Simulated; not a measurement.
# Sr8Si4, r2SCAN: a self-consistent calculation at fixed positions

Program: an electronic-structure code (development build), plane waves with its own PAW datasets. The cell matches entry 1520913 of the Crystallography Open Database, at 1.020 times its volume per atom.

## Input

Lengths are in Å, energies in eV and positions fractional. Keys for the starting density, mixing and convergence are left out.

```yaml
crystal:
  lattice:
    - [8.185105, 0.0, 0.0]
    - [0.0, 5.194975, 0.0]
    - [0.0, 0.0, 9.604663]
  atoms:
    - { symbol: Sr, position: [0.847, 0.25, 0.077] }
    - { symbol: Sr, position: [0.653, 0.75, 0.577] }
    - { symbol: Sr, position: [0.347, 0.25, 0.423] }
    - { symbol: Sr, position: [0.153, 0.75, 0.923] }
    - { symbol: Sr, position: [0.981, 0.25, 0.675] }
    - { symbol: Sr, position: [0.519, 0.75, 0.175] }
    - { symbol: Sr, position: [0.481, 0.25, 0.825] }
    - { symbol: Sr, position: [0.019, 0.75, 0.325] }
    - { symbol: Si, position: [0.246, 0.25, 0.103] }
    - { symbol: Si, position: [0.254, 0.75, 0.603] }
    - { symbol: Si, position: [0.746, 0.25, 0.397] }
    - { symbol: Si, position: [0.754, 0.75, 0.897] }
kpoints:
  mp_grid: { grid: [3, 4, 2], shift: [0.0, 0.0, 0.5] }
magnetization:
  spin_polarized: false
scf:
  occupations: { method: fermi_dirac }
  lower_state_search: "off"
hamiltonian:
  pseudopotentials: { kind: paw }
  xc: r2scan
basis:
  ecutwfc: 500
```

## Result

- Free energy: -31002.7622 eV per cell, -2583.5635 eV per atom (its zero depends on the PAW datasets)
- Energy extrapolated to zero smearing: -31002.7587 eV per cell
- Valence electrons: 96
- k-points at the start of the run: 6
- Spin: not polarised

Electrons near each atom are the smooth valence density's integral over a sphere (radii in Å: Sr 1.40, Si 1.40). The spheres may overlap, only waves up to 11 Å⁻¹ are summed, and the values aren't ionic charges.

| Atom | Electrons |
|---|---|
| Sr 1 | 8.05 |
| Sr 2 | 8.05 |
| Sr 3 | 8.05 |
| Sr 4 | 8.05 |
| Sr 5 | 7.98 |
| Sr 6 | 7.98 |
| Sr 7 | 7.98 |
| Sr 8 | 7.98 |
| Si 9 | 3.09 |
| Si 10 | 3.09 |
| Si 11 | 3.09 |
| Si 12 | 3.09 |

Long-wave Fourier components of the smooth valence density, as its integral over the cell times exp(-iG·r), in electrons:

| h k l | d, Å | Re | Im |
|---|---|---|---|
| 1 0 1 | 6.230 | 2.09 | 0.00 |
| 1 0 -1 | 6.230 | 2.09 | 0.00 |
| 0 0 2 | 4.802 | 2.50 | 0.00 |
| 0 1 1 | 4.569 | 5.13 | 0.00 |
| 0 1 -1 | 4.569 | -5.13 | 0.00 |
| 1 0 2 | 4.142 | 10.5 | 0.00 |
| 1 0 -2 | 4.142 | -10.5 | 0.00 |
| 2 0 0 | 4.093 | 6.51 | 0.00 |
| 1 1 1 | 3.990 | 9.45 | 0.00 |
| 1 1 -1 | 3.990 | 9.45 | 0.00 |
| 1 -1 1 | 3.990 | -9.45 | 0.00 |
| 1 -1 -1 | 3.990 | -9.45 | 0.00 |
| 2 0 1 | 3.765 | 5.02 | 0.00 |
| 2 0 -1 | 3.765 | -5.02 | 0.00 |

This state isn't known to be the ground state.
